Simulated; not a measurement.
# O2H2Ti, PBE: a self-consistent calculation at fixed positions

Program: an electronic-structure code (development build), plane waves with its own PAW datasets. The cell is a known structure type with other elements put in, then strained and with its atoms displaced. It was generated, and needn't be a real material.

## Input

Lengths are in Å, energies in eV and positions fractional. Keys for the starting density, mixing and convergence are left out.

```yaml
crystal:
  lattice:
    - [3.30454, 0.007957, 0.026795]
    - [-1.645379, 2.931042, -0.011652]
    - [0.036665, 0.002758, 4.693801]
  atoms:
    - { symbol: O, position: [0.3308, 0.658072, 0.764025] }
    - { symbol: O, position: [0.659316, 0.33364, 0.239018] }
    - { symbol: H, position: [0.339877, 0.666287, 0.578574] }
    - { symbol: H, position: [0.669185, 0.333424, 0.423482] }
    - { symbol: Ti, position: [0.004465, 0.006697, 0.002057] }
kpoints:
  mp_grid: { grid: [6, 6, 4], shift: [0.5, 0.5, 0.5] }
magnetization:
  spin_polarized: false
scf:
  occupations: { method: fermi_dirac }
  lower_state_search: "off"
hamiltonian:
  pseudopotentials: { kind: paw }
  xc: pbe
basis:
  ecutwfc: 420
```

## Result

- Free energy: -3667.2171 eV per cell, -733.4434 eV per atom (its zero depends on the PAW datasets)
- Energy extrapolated to zero smearing: -3667.1581 eV per cell
- Valence electrons: 26
- k-points at the start of the run: 72
- Spin: not polarised

Electrons near each atom are the smooth valence density's integral over a sphere (radii in Å: O 0.95, H 0.66, Ti 1.40). The spheres may overlap, only waves up to 11 Å⁻¹ are summed, and the values aren't ionic charges.

| Atom | Electrons |
|---|---|
| O 1 | 5.95 |
| O 2 | 5.95 |
| H 3 | 1.35 |
| H 4 | 1.36 |
| Ti 5 | 10.88 |

Long-wave Fourier components of the smooth valence density, as its integral over the cell times exp(-iG·r), in electrons:

| h k l | d, Å | Re | Im |
|---|---|---|---|
| 0 0 1 | 4.693 | 9.01 | -0.12 |
| 0 1 0 | 2.935 | 2.08 | -0.43 |
| 1 0 0 | 2.885 | 2.13 | -0.33 |
| 1 -1 0 | 2.874 | 2.59 | 0.09 |
| 0 1 1 | 2.490 | -0.71 | -0.46 |
| 0 1 -1 | 2.487 | 13.3 | 0.05 |
| 1 0 1 | 2.474 | 13.3 | -0.14 |
| 1 -1 1 | 2.465 | -0.95 | 0.04 |
| 1 0 -1 | 2.442 | -0.73 | -0.37 |
| 1 -1 -1 | 2.436 | 13.3 | 0.24 |
| 0 0 2 | 2.347 | -1.19 | -0.01 |
| 0 1 2 | 1.834 | 6.75 | -0.28 |
| 1 0 2 | 1.834 | 7.09 | -0.17 |
| 0 1 -2 | 1.832 | 7.15 | 0.08 |

This state isn't known to be the ground state.
